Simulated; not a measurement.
# SrLi2, PBEsol: a self-consistent calculation at fixed positions

Program: an electronic-structure code (development build), plane waves with its own PAW datasets. The cell is a known structure type with other elements put in, at an estimated volume. It was generated, and needn't be a real material.

## Input

Lengths are in Å, energies in eV and positions fractional. Keys for the starting density, mixing and convergence are left out.

```yaml
crystal:
  lattice:
    - [0.0, 3.094477, 3.094477]
    - [3.094477, 0.0, 3.094477]
    - [3.094477, 3.094477, 0.0]
  atoms:
    - { symbol: Sr, position: [0.0, 0.0, 0.0] }
    - { symbol: Li, position: [0.25, 0.25, 0.25] }
    - { symbol: Li, position: [0.75, 0.75, 0.75] }
kpoints:
  mp_grid: { grid: [5, 5, 5], shift: [0.0, 0.0, 0.0] }
magnetization:
  spin_polarized: false
scf:
  occupations: { method: cold, width: 0.0108 }
  lower_state_search: "off"
hamiltonian:
  pseudopotentials: { kind: paw }
  xc: pbesol
basis:
  ecutwfc: 420
```

## Result

- Free energy: -3894.8033 eV per cell, -1298.2678 eV per atom (its zero depends on the PAW datasets)
- Energy extrapolated to zero smearing: -3894.8032 eV per cell
- Valence electrons: 16
- k-points at the start of the run: 10
- Spin: not polarised

Electrons near each atom are the smooth valence density's integral over a sphere (radii in Å: Sr 1.40, Li 1.40). The spheres may overlap, only waves up to 11 Å⁻¹ are summed, and the values aren't ionic charges.

| Atom | Electrons |
|---|---|
| Sr 1 | 8.25 |
| Li 2 | 2.86 |
| Li 3 | 2.86 |

Long-wave Fourier components of the smooth valence density, as its integral over the cell times exp(-iG·r), in electrons:

| h k l | d, Å | Re | Im |
|---|---|---|---|
| 0 0 1 | 3.573 | 5.42 | 0.00 |
| 0 1 0 | 3.573 | 5.42 | 0.00 |
| 1 0 0 | 3.573 | 5.42 | 0.00 |
| 1 1 1 | 3.573 | 5.42 | 0.00 |
| 0 1 1 | 3.095 | 1.14 | 0.00 |
| 1 0 1 | 3.095 | 1.14 | 0.00 |
| 1 1 0 | 3.095 | 1.14 | 0.00 |
| 0 1 -1 | 2.188 | 5.92 | 0.00 |
| 1 0 -1 | 2.188 | 5.92 | 0.00 |
| 1 1 2 | 2.188 | 5.92 | 0.00 |
| 1 2 1 | 2.188 | 5.92 | 0.00 |
| 1 -1 0 | 2.188 | 5.92 | 0.00 |
| 2 1 1 | 2.188 | 5.92 | 0.00 |
| 0 1 2 | 1.866 | 1.91 | 0.00 |

This state isn't known to be the ground state.
